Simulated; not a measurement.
# As2CaZn2, a composed functional: a self-consistent calculation at fixed positions

Program: an electronic-structure code (development build), plane waves with its own PAW datasets. The cell is strained, with displaced atoms. It was generated, and needn't be a real material.

## Input

Lengths are in Å, energies in eV and positions fractional. Keys for the starting density, mixing and convergence are left out.

```yaml
crystal:
  lattice:
    - [4.182079, 0.013297, -0.018218]
    - [-2.079524, 3.691974, -0.089816]
    - [-0.030684, -0.192394, 6.871385]
  atoms:
    - { symbol: As, position: [0.321969, 0.646643, 0.251685] }
    - { symbol: As, position: [0.673291, 0.341227, 0.739019] }
    - { symbol: Ca, position: [0.004004, 0.004286, 0.99453] }
    - { symbol: Zn, position: [0.312028, 0.640819, 0.632465] }
    - { symbol: Zn, position: [0.671351, 0.346529, 0.380743] }
kpoints:
  mp_grid: { grid: [5, 5, 3], shift: [0.5, 0.0, 0.5] }
magnetization:
  spin_polarized: false
scf:
  occupations: { method: fermi_dirac }
  lower_state_search: "off"
hamiltonian:
  pseudopotentials: { kind: paw }
  xc: { exchange: { slater: 0.29, b88: 0.71 }, correlation: lyp }
basis:
  ecutwfc: 420
```

## Result

- Free energy: -18053.6589 eV per cell, -3610.7318 eV per atom (its zero depends on the PAW datasets)
- Energy extrapolated to zero smearing: -18053.6581 eV per cell
- Valence electrons: 64
- k-points at the start of the run: 38
- Spin: not polarised

Electrons near each atom are the smooth valence density's integral over a sphere (radii in Å: As 1.40, Ca 1.40, Zn 1.40). The spheres may overlap, only waves up to 11 Å⁻¹ are summed, and the values aren't ionic charges.

| Atom | Electrons |
|---|---|
| As 1 | 14.24 |
| As 2 | 14.31 |
| Ca 3 | 8.46 |
| Zn 4 | 11.31 |
| Zn 5 | 11.31 |

Long-wave Fourier components of the smooth valence density, as its integral over the cell times exp(-iG·r), in electrons:

| h k l | d, Å | Re | Im |
|---|---|---|---|
| 0 0 1 | 6.864 | -7.98 | 0.87 |
| 0 1 0 | 3.694 | -17.8 | -1.13 |
| 1 0 0 | 3.649 | -11.7 | -0.73 |
| 1 -1 0 | 3.630 | -12.8 | 0.16 |
| 0 0 2 | 3.432 | -15.9 | -0.82 |
| 0 1 -1 | 3.330 | 6.40 | 0.91 |
| 1 0 -1 | 3.269 | 19.4 | -1.20 |
| 1 -1 1 | 3.235 | 19.7 | 0.48 |
| 1 -1 -1 | 3.183 | 4.35 | 1.67 |
| 0 1 1 | 3.181 | 20.9 | 1.23 |
| 1 0 1 | 3.177 | 3.88 | -0.59 |
| 0 1 -2 | 2.586 | 4.33 | -2.21 |
| 1 0 -2 | 2.544 | 25.3 | 1.11 |
| 1 -1 2 | 2.518 | 25.4 | -0.35 |

This state isn't known to be the ground state.
